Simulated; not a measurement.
# TmF2Mn, PBEsol with spin-orbit coupling: a self-consistent calculation at fixed positions

Program: an electronic-structure code (development build), plane waves with its own PAW datasets. The cell is a known structure type with other elements put in, at an estimated volume. It was generated, and needn't be a real material.

## Input

Lengths are in Å, energies in eV and positions fractional. Keys for the starting density, mixing and convergence are left out.

```yaml
crystal:
  lattice:
    - [4.041976, 0.0, 0.0]
    - [0.0, 4.041976, 0.0]
    - [0.0, 0.0, 3.382402]
  atoms:
    - { symbol: Tm, position: [0.5, 0.5, 0.5], spin: 2, spin_axis: [0.15372, 0.09608, -0.98343] }
    - { symbol: F, position: [0.5, 0.0, 0.0] }
    - { symbol: F, position: [0.0, 0.5, 0.0] }
    - { symbol: Mn, position: [0.0, 0.0, 0.0], spin: 4.5, spin_axis: [0.15372, 0.09608, -0.98343] }
kpoints:
  mp_grid: { grid: [5, 5, 5], shift: [0.0, 0.0, 0.0] }
magnetization:
  noncollinear: true
  spin_orbit: true
scf:
  occupations: { method: gaussian, width: 0.2075 }
hamiltonian:
  pseudopotentials: { kind: paw_fr }
  xc: pbesol
basis:
  ecutwfc: 420
```

## Result

- Free energy: -18280.8006 eV per cell, -4570.2001 eV per atom (its zero depends on the PAW datasets)
- Energy extrapolated to zero smearing: -18280.7111 eV per cell
- Valence electrons: 52
- k-points at the start of the run: 63
- Spin: spinor wavefunctions
- Total spin moment of the cell: about (3.8, 0.0, -2.8) μB

Electrons near each atom are the smooth valence density's integral over a sphere (radii in Å: Tm 1.40, F 0.96, Mn 1.40). The spheres may overlap, only waves up to 11 Å⁻¹ are summed, and the values aren't ionic charges. The spin moments are the program's own, under a smooth weight round each atom that overlaps its neighbours', so an atom can show some of a neighbour's spin and they needn't add up to the total.

| Atom | Electrons | Spin moment (x, y, z), μB |
|---|---|---|
| Tm 1 | 20.89 | 0.60, 0.00, -0.48 |
| F 2 | 6.74 | 0.29, 0.00, -0.20 |
| F 3 | 6.74 | 0.29, 0.00, -0.20 |
| Mn 4 | 14.65 | 2.88, -0.01, -2.05 |

Long-wave Fourier components of the smooth valence density, as its integral over the cell times exp(-iG·r), in electrons:

| h k l | d, Å | Re | Im |
|---|---|---|---|
| 0 1 0 | 4.042 | -6.04 | 0.00 |
| 1 0 0 | 4.042 | -6.04 | 0.00 |
| 0 0 1 | 3.382 | 5.40 | 0.00 |
| 1 1 0 | 2.858 | 15.1 | 0.00 |
| 1 -1 0 | 2.858 | 15.1 | 0.00 |
| 0 1 1 | 2.594 | 23.8 | 0.00 |
| 0 1 -1 | 2.594 | 23.8 | 0.00 |
| 1 0 1 | 2.594 | 23.8 | 0.00 |
| 1 0 -1 | 2.594 | 23.8 | 0.00 |
| 1 1 1 | 2.183 | -13.2 | 0.00 |
| 1 1 -1 | 2.183 | -13.2 | 0.00 |
| 1 -1 1 | 2.183 | -13.2 | 0.00 |
| 1 -1 -1 | 2.183 | -13.2 | 0.00 |
| 0 2 0 | 2.021 | 27.6 | 0.00 |

This state isn't known to be the ground state. An open f shell has many self-consistent states, and a run often ends in a higher one.
